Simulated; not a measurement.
# MnGa6Sc2, PBE: a self-consistent calculation at fixed positions

Program: an electronic-structure code (development build), plane waves with its own PAW datasets. The cell is a known structure type with other elements put in, then strained and with its atoms displaced. It was generated, and needn't be a real material.

## Input

Lengths are in Å, energies in eV and positions fractional. Keys for the starting density, mixing and convergence are left out.

```yaml
crystal:
  lattice:
    - [-0.015584, 4.262248, 4.1891]
    - [4.171049, -0.030444, 4.20396]
    - [4.213437, 4.319496, -0.072832]
  atoms:
    - { symbol: Mn, position: [0.504718, 0.502721, 0.502268] }
    - { symbol: Ga, position: [0.785922, 0.211896, 0.220967] }
    - { symbol: Ga, position: [0.215844, 0.78155, 0.218102] }
    - { symbol: Ga, position: [0.228475, 0.779848, 0.784608] }
    - { symbol: Ga, position: [0.778777, 0.215836, 0.787982] }
    - { symbol: Ga, position: [0.222059, 0.218443, 0.780499] }
    - { symbol: Ga, position: [0.77548, 0.785781, 0.217387] }
    - { symbol: Sc, position: [0.249659, 0.25295, 0.252722] }
    - { symbol: Sc, position: [0.749765, 0.75139, 0.748042] }
kpoints:
  mp_grid: { grid: [4, 4, 4], shift: [0.5, 0.5, 0.0] }
magnetization:
  spin_polarized: false
scf:
  occupations: { method: fermi_dirac }
  lower_state_search: "off"
hamiltonian:
  pseudopotentials: { kind: paw }
  xc: pbe
basis:
  ecutwfc: 420
```

## Result

- Free energy: -30871.6580 eV per cell, -3430.1842 eV per atom (its zero depends on the PAW datasets)
- Energy extrapolated to zero smearing: -30871.5368 eV per cell
- Valence electrons: 115
- k-points at the start of the run: 32
- Spin: not polarised

Electrons near each atom are the smooth valence density's integral over a sphere (radii in Å: Mn 1.40, Ga 1.40, Sc 1.40). The spheres may overlap, only waves up to 11 Å⁻¹ are summed, and the values aren't ionic charges.

| Atom | Electrons |
|---|---|
| Mn 1 | 14.77 |
| Ga 2 | 12.33 |
| Ga 3 | 12.28 |
| Ga 4 | 12.34 |
| Ga 5 | 12.29 |
| Ga 6 | 12.30 |
| Ga 7 | 12.34 |
| Sc 8 | 9.48 |
| Sc 9 | 9.48 |

Long-wave Fourier components of the smooth valence density, as its integral over the cell times exp(-iG·r), in electrons:

| h k l | d, Å | Re | Im |
|---|---|---|---|
| 0 0 1 | 4.969 | 0.38 | 0.04 |
| 0 1 0 | 4.902 | 0.85 | 0.32 |
| 1 0 0 | 4.881 | -0.92 | 0.31 |
| 1 1 1 | 4.856 | 1.14 | 0.63 |
| 1 0 1 | 4.305 | 19.5 | -1.54 |
| 1 1 0 | 4.232 | 19.1 | -0.16 |
| 0 1 1 | 4.200 | 19.4 | -0.67 |
| 0 1 -1 | 3.049 | 8.08 | 0.50 |
| 1 1 2 | 3.015 | 8.17 | 0.26 |
| 1 0 -1 | 3.002 | 7.28 | 1.00 |
| 1 -1 0 | 2.997 | 7.65 | 1.50 |
| 2 1 1 | 2.988 | 7.19 | -3.12 |
| 1 2 1 | 2.961 | 7.77 | -0.53 |
| 1 0 2 | 2.609 | -11.7 | 0.56 |

This state isn't known to be the ground state.
